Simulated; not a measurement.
# Sn5Er5Au5, PBE: a self-consistent calculation at fixed positions

Program: an electronic-structure code (development build), plane waves with its own PAW datasets. The cell is a slab in vacuum. It was generated, and needn't be a real material.

## Input

Lengths are in Å, energies in eV and positions fractional. Keys for the starting density, mixing and convergence are left out.

```yaml
crystal:
  lattice:
    - [4.656193, 0.0, 0.0]
    - [2.430062, 4.061384, 0.0]
    - [0.0, 0.0, 27.816321]
  atoms:
    - { symbol: Sn, position: [0.145736, 0.053109, 0.032597] }
    - { symbol: Sn, position: [0.481751, 0.381292, 0.178655] }
    - { symbol: Sn, position: [0.771037, 0.745792, 0.308954] }
    - { symbol: Sn, position: [0.918226, 0.192591, 0.442599] }
    - { symbol: Sn, position: [0.219841, 0.50802, 0.587169] }
    - { symbol: Er, position: [0.700701, 0.785646, 0.102992] }
    - { symbol: Er, position: [0.060616, 0.083735, 0.237875] }
    - { symbol: Er, position: [0.374626, 0.46316, 0.378006] }
    - { symbol: Er, position: [0.655435, 0.850736, 0.515765] }
    - { symbol: Er, position: [0.903703, 0.179284, 0.66188] }
    - { symbol: Au, position: [0.404881, 0.468086, 0.060551] }
    - { symbol: Au, position: [0.74552, 0.801826, 0.211098] }
    - { symbol: Au, position: [0.028015, 0.104422, 0.344728] }
    - { symbol: Au, position: [0.22248, 0.536405, 0.483184] }
    - { symbol: Au, position: [0.668071, 0.771595, 0.622278] }
kpoints:
  mp_grid: { grid: [5, 5, 1], shift: [0.0, 0.5, 0.0] }
magnetization:
  spin_polarized: false
scf:
  occupations: { method: fermi_dirac }
  lower_state_search: "off"
hamiltonian:
  pseudopotentials: { kind: paw }
  xc: pbe
basis:
  ecutwfc: 420
```

## Result

- Free energy: -156303.0300 eV per cell, -10420.2020 eV per atom (its zero depends on the PAW datasets)
- Energy extrapolated to zero smearing: -156301.5485 eV per cell
- Valence electrons: 275
- k-points at the start of the run: 13
- Spin: not polarised

Electrons near each atom are the smooth valence density's integral over a sphere (radii in Å: Sn 1.40, Er 1.40, Au 1.40). The spheres may overlap, only waves up to 11 Å⁻¹ are summed, and the values aren't ionic charges.

| Atom | Electrons |
|---|---|
| Sn 1 | 12.27 |
| Sn 2 | 12.41 |
| Sn 3 | 12.36 |
| Sn 4 | 12.36 |
| Sn 5 | 12.43 |
| Er 6 | 20.03 |
| Er 7 | 20.20 |
| Er 8 | 20.14 |
| Er 9 | 20.19 |
| Er 10 | 20.02 |
| Au 11 | 17.97 |
| Au 12 | 18.17 |
| Au 13 | 18.07 |
| Au 14 | 18.07 |
| Au 15 | 18.09 |

Long-wave Fourier components of the smooth valence density, as its integral over the cell times exp(-iG·r), in electrons:

| h k l | d, Å | Re | Im |
|---|---|---|---|
| 0 0 1 | 27.816 | -61.0 | -85.2 |
| 0 0 2 | 13.908 | 16.3 | -54.7 |
| 0 0 3 | 9.272 | 14.9 | -2.92 |
| 0 0 4 | 6.954 | -13.8 | -10.8 |
| 0 0 5 | 5.563 | 2.41 | -42.5 |
| 0 0 6 | 4.636 | 17.6 | -25.0 |
| 1 1 0 | 4.083 | -0.40 | 7.64 |
| 0 1 0 | 4.061 | 4.34 | 13.2 |
| 1 1 1 | 4.040 | 8.71 | -15.8 |
| 1 1 -1 | 4.040 | -2.74 | -7.41 |
| 0 1 1 | 4.019 | 12.4 | -5.22 |
| 0 1 -1 | 4.019 | 3.14 | 6.09 |
| 1 0 0 | 3.996 | 8.33 | 19.6 |
| 0 0 7 | 3.974 | -82.6 | -9.35 |

This state isn't known to be the ground state.
